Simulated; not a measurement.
# Ta2S4, r2SCAN: a self-consistent calculation at fixed positions

Program: an electronic-structure code (development build), plane waves with its own PAW datasets. The cell matches entry 9007815 of the Crystallography Open Database, at 1.038 times its volume per atom.

## Input

Lengths are in Å, energies in eV and positions fractional. Keys for the starting density, mixing and convergence are left out.

```yaml
crystal:
  lattice:
    - [3.3554081, 0.0, 0.0]
    - [-1.67770405, 2.90587049, 0.0]
    - [0.0, 0.0, 12.24815083]
  atoms:
    - { symbol: Ta, position: [0.0, 0.0, 0.25] }
    - { symbol: Ta, position: [0.0, 0.0, 0.75] }
    - { symbol: S, position: [0.33333, 0.66667, 0.1212] }
    - { symbol: S, position: [0.66666, 0.33333, 0.6212] }
    - { symbol: S, position: [0.33333, 0.66667, 0.3788] }
    - { symbol: S, position: [0.66667, 0.33334, 0.8788] }
kpoints:
  mp_grid: { grid: [6, 6, 2], shift: [0.0, 0.0, 0.5] }
magnetization:
  spin_polarized: false
scf:
  occupations: { method: fermi_dirac, width: 0.0187 }
  lower_state_search: "off"
hamiltonian:
  pseudopotentials: { kind: paw }
  xc: r2scan
basis:
  ecutwfc: 500
```

## Result

- Free energy: -23518.9791 eV per cell, -3919.8299 eV per atom (its zero depends on the PAW datasets)
- Energy extrapolated to zero smearing: -23518.9728 eV per cell
- Valence electrons: 50
- k-points at the start of the run: 7
- Spin: not polarised

Electrons near each atom are the smooth valence density's integral over a sphere (radii in Å: Ta 1.40, S 1.32). The spheres may overlap, only waves up to 11 Å⁻¹ are summed, and the values aren't ionic charges.

| Atom | Electrons |
|---|---|
| Ta 1 | 11.22 |
| Ta 2 | 11.22 |
| S 3 | 5.45 |
| S 4 | 5.45 |
| S 5 | 5.45 |
| S 6 | 5.45 |

Long-wave Fourier components of the smooth valence density, as its integral over the cell times exp(-iG·r), in electrons:

| h k l | d, Å | Re | Im |
|---|---|---|---|
| 0 0 2 | 6.124 | -20.4 | 0.00 |
| 0 0 4 | 3.062 | 2.56 | 0.00 |
| 0 1 0 | 2.906 | 7.57 | 0.00 |
| 1 0 0 | 2.906 | 7.57 | 0.00 |
| 1 -1 0 | 2.906 | 7.57 | 0.00 |
| 0 1 1 | 2.827 | 5.71 | 0.00 |
| 0 1 -1 | 2.827 | -5.71 | 0.00 |
| 1 0 1 | 2.827 | -5.71 | 0.00 |
| 1 0 -1 | 2.827 | 5.71 | 0.00 |
| 1 -1 1 | 2.827 | 5.71 | 0.00 |
| 1 -1 -1 | 2.827 | -5.71 | 0.00 |
| 0 1 2 | 2.625 | -11.1 | 0.00 |
| 0 1 -2 | 2.625 | -11.1 | 0.00 |
| 1 0 2 | 2.625 | -11.1 | 0.00 |

This state isn't known to be the ground state.
